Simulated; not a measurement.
# SmNd3, r2SCAN: a self-consistent calculation at fixed positions

Program: an electronic-structure code (development build), plane waves with its own PAW datasets. The cell is a known structure type with other elements put in, at an estimated volume. It was generated, and needn't be a real material.

## Input

Lengths are in Å, energies in eV and positions fractional. Keys for the starting density, mixing and convergence are left out.

```yaml
crystal:
  lattice:
    - [4.790185, 0.0, 0.0]
    - [0.0, 4.790185, 0.0]
    - [0.0, 0.0, 4.790185]
  atoms:
    - { symbol: Sm, position: [0.0, 0.0, 0.0] }
    - { symbol: Nd, position: [0.0, 0.5, 0.5] }
    - { symbol: Nd, position: [0.5, 0.0, 0.5] }
    - { symbol: Nd, position: [0.5, 0.5, 0.0] }
kpoints:
  mp_grid: { grid: [4, 4, 4], shift: [0.0, 0.0, 0.0] }
magnetization:
  spin_polarized: false
scf:
  occupations: { method: fermi_dirac }
hamiltonian:
  pseudopotentials: { kind: paw }
  xc: r2scan
basis:
  ecutwfc: 500
```

## Result

- Free energy: -30280.1900 eV per cell, -7570.0475 eV per atom (its zero depends on the PAW datasets)
- Energy extrapolated to zero smearing: -30279.7257 eV per cell
- Valence electrons: 58
- k-points at the start of the run: 36 (the crystal's symmetry wasn't imposed)
- Spin: not polarised

Electrons near each atom are the smooth valence density's integral over a sphere (radii in Å: Sm 1.40, Nd 1.40). The spheres may overlap, only waves up to 11 Å⁻¹ are summed, and the values aren't ionic charges.

| Atom | Electrons |
|---|---|
| Sm 1 | 13.89 |
| Nd 2 | 11.72 |
| Nd 3 | 11.72 |
| Nd 4 | 11.72 |

Long-wave Fourier components of the smooth valence density, as its integral over the cell times exp(-iG·r), in electrons:

| h k l | d, Å | Re | Im |
|---|---|---|---|
| 0 0 1 | 4.790 | 2.10 | 0.00 |
| 0 1 0 | 4.790 | 2.10 | 0.00 |
| 1 0 0 | 4.790 | 2.10 | 0.00 |
| 0 1 1 | 3.387 | 2.15 | 0.00 |
| 0 1 -1 | 3.387 | 2.15 | 0.00 |
| 1 0 1 | 3.387 | 2.15 | 0.00 |
| 1 0 -1 | 3.387 | 2.15 | 0.00 |
| 1 1 0 | 3.387 | 2.15 | 0.00 |
| 1 -1 0 | 3.387 | 2.15 | 0.00 |
| 1 1 1 | 2.766 | 25.3 | 0.00 |
| 1 1 -1 | 2.766 | 25.3 | 0.00 |
| 1 -1 1 | 2.766 | 25.3 | 0.00 |
| 1 -1 -1 | 2.766 | 25.3 | 0.00 |
| 0 0 2 | 2.395 | 20.5 | 0.00 |

This state isn't known to be the ground state.
